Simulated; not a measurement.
# F5P, PBE: a self-consistent calculation at fixed positions

Program: an electronic-structure code (development build), plane waves with its own PAW datasets. The system is an isolated atom, molecule or cluster in a periodic box.

## Input

Lengths are in Å, energies in eV and positions fractional. Keys for the starting density, mixing and convergence are left out.

```yaml
crystal:
  lattice:
    - [14.519231, 0.0, 0.0]
    - [0.0, 15.288059, 0.0]
    - [0.0, 0.0, 15.441515]
  atoms:
    - { symbol: F, position: [0.589595072, 0.569048255, 0.614107553] }
    - { symbol: F, position: [0.541411573, 0.610234093, 0.475533218] }
    - { symbol: F, position: [0.52459885, 0.455541958, 0.385892447] }
    - { symbol: P, position: [0.520154889, 0.479078063, 0.520389666] }
    - { symbol: F, position: [0.423235409, 0.542169734, 0.607512139] }
    - { symbol: F, position: [0.410404928, 0.389765907, 0.523385445] }
kpoints:
  mp_grid: { grid: [1, 1, 1], shift: [0.0, 0.0, 0.0] }
magnetization:
  spin_polarized: false
scf:
  occupations: { method: cold, width: 0.0125 }
  lower_state_search: "off"
hamiltonian:
  pseudopotentials: { kind: paw }
  xc: pbe
basis:
  ecutwfc: 420
```

## Result

- Free energy: -4786.3316 eV per cell, -797.7219 eV per atom (its zero depends on the PAW datasets)
- Energy extrapolated to zero smearing: -4786.3287 eV per cell
- Valence electrons: 40
- k-points at the start of the run: 1
- Spin: not polarised

Electrons near each atom are the smooth valence density's integral over a sphere (radii in Å: F 0.96, P 1.39). The spheres may overlap, only waves up to 11 Å⁻¹ are summed, and the values aren't ionic charges.

| Atom | Electrons |
|---|---|
| F 1 | 6.39 |
| F 2 | 6.42 |
| F 3 | 6.46 |
| P 4 | 3.66 |
| F 5 | 6.42 |
| F 6 | 6.46 |

Long-wave Fourier components of the smooth valence density, as its integral over the cell times exp(-iG·r), in electrons:

| h k l | d, Å | Re | Im |
|---|---|---|---|
| 0 0 1 | 15.441 | -34.2 | 4.86 |
| 0 1 0 | 15.288 | -34.9 | 2.31 |
| 1 0 0 | 14.519 | -36.0 | 0.11 |
| 0 1 1 | 10.864 | 26.6 | -6.05 |
| 0 1 -1 | 10.864 | 32.5 | 2.74 |
| 1 0 1 | 10.578 | 31.8 | -3.15 |
| 1 0 -1 | 10.578 | 29.7 | 3.87 |
| 1 1 0 | 10.528 | 27.6 | -2.46 |
| 1 -1 0 | 10.528 | 35.4 | 1.92 |
| 1 1 1 | 8.699 | -21.4 | 3.88 |
| 1 1 -1 | 8.699 | -24.6 | -0.76 |
| 1 -1 1 | 8.699 | -33.9 | 2.20 |
| 1 -1 -1 | 8.699 | -26.8 | -5.85 |
| 0 0 2 | 7.721 | 19.8 | -7.43 |

This state isn't known to be the ground state.
